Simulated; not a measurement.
# YRh3B2, PBE: a self-consistent calculation at fixed positions

Program: an electronic-structure code (development build), plane waves with its own PAW datasets. The cell is a known structure type with other elements put in, at an estimated volume. It was generated, and needn't be a real material.

## Input

Lengths are in Å, energies in eV and positions fractional. Keys for the starting density, mixing and convergence are left out.

```yaml
crystal:
  lattice:
    - [5.392421, 0.0, 0.0]
    - [-2.69621, 4.669974, 0.0]
    - [0.0, 0.0, 2.960178]
  atoms:
    - { symbol: "Y", position: [0.0, 0.0, 0.0] }
    - { symbol: Rh, position: [0.5, 0.0, 0.5] }
    - { symbol: Rh, position: [0.5, 0.5, 0.5] }
    - { symbol: Rh, position: [0.0, 0.5, 0.5] }
    - { symbol: B, position: [0.3333, 0.6667, 0.0] }
    - { symbol: B, position: [0.6666, 0.3333, 0.0] }
kpoints:
  mp_grid: { grid: [4, 4, 6], shift: [0.0, 0.0, 0.5] }
magnetization:
  spin_polarized: false
scf:
  occupations: { method: fermi_dirac, width: 0.0431 }
  lower_state_search: "off"
hamiltonian:
  pseudopotentials: { kind: paw }
  xc: pbe
basis:
  ecutwfc: 420
```

## Result

- Free energy: -23373.1654 eV per cell, -3895.5276 eV per atom (its zero depends on the PAW datasets)
- Energy extrapolated to zero smearing: -23373.1577 eV per cell
- Valence electrons: 68
- k-points at the start of the run: 21
- Spin: not polarised

Electrons near each atom are the smooth valence density's integral over a sphere (radii in Å: Y 1.40, Rh 1.40, B 1.15). The spheres may overlap, only waves up to 11 Å⁻¹ are summed, and the values aren't ionic charges.

| Atom | Electrons |
|---|---|
| Y 1 | 9.03 |
| Rh 2 | 16.81 |
| Rh 3 | 16.81 |
| Rh 4 | 16.81 |
| B 5 | 3.23 |
| B 6 | 3.23 |

Long-wave Fourier components of the smooth valence density, as its integral over the cell times exp(-iG·r), in electrons:

| h k l | d, Å | Re | Im |
|---|---|---|---|
| 0 1 0 | 4.670 | -8.27 | 0.00 |
| 1 0 0 | 4.670 | -8.27 | 0.00 |
| 1 -1 0 | 4.670 | -8.27 | 0.00 |
| 0 0 1 | 2.960 | -23.9 | 0.00 |
| 1 1 0 | 2.696 | -3.02 | 0.00 |
| 1 -2 0 | 2.696 | -3.02 | 0.00 |
| 2 -1 0 | 2.696 | -3.02 | 0.00 |
| 0 1 1 | 2.500 | 12.1 | 0.00 |
| 0 1 -1 | 2.500 | 12.1 | 0.00 |
| 1 0 1 | 2.500 | 12.1 | 0.00 |
| 1 0 -1 | 2.500 | 12.1 | 0.00 |
| 1 -1 1 | 2.500 | 12.1 | 0.00 |
| 1 -1 -1 | 2.500 | 12.1 | 0.00 |
| 0 2 0 | 2.335 | 27.6 | 0.00 |

This state isn't known to be the ground state.
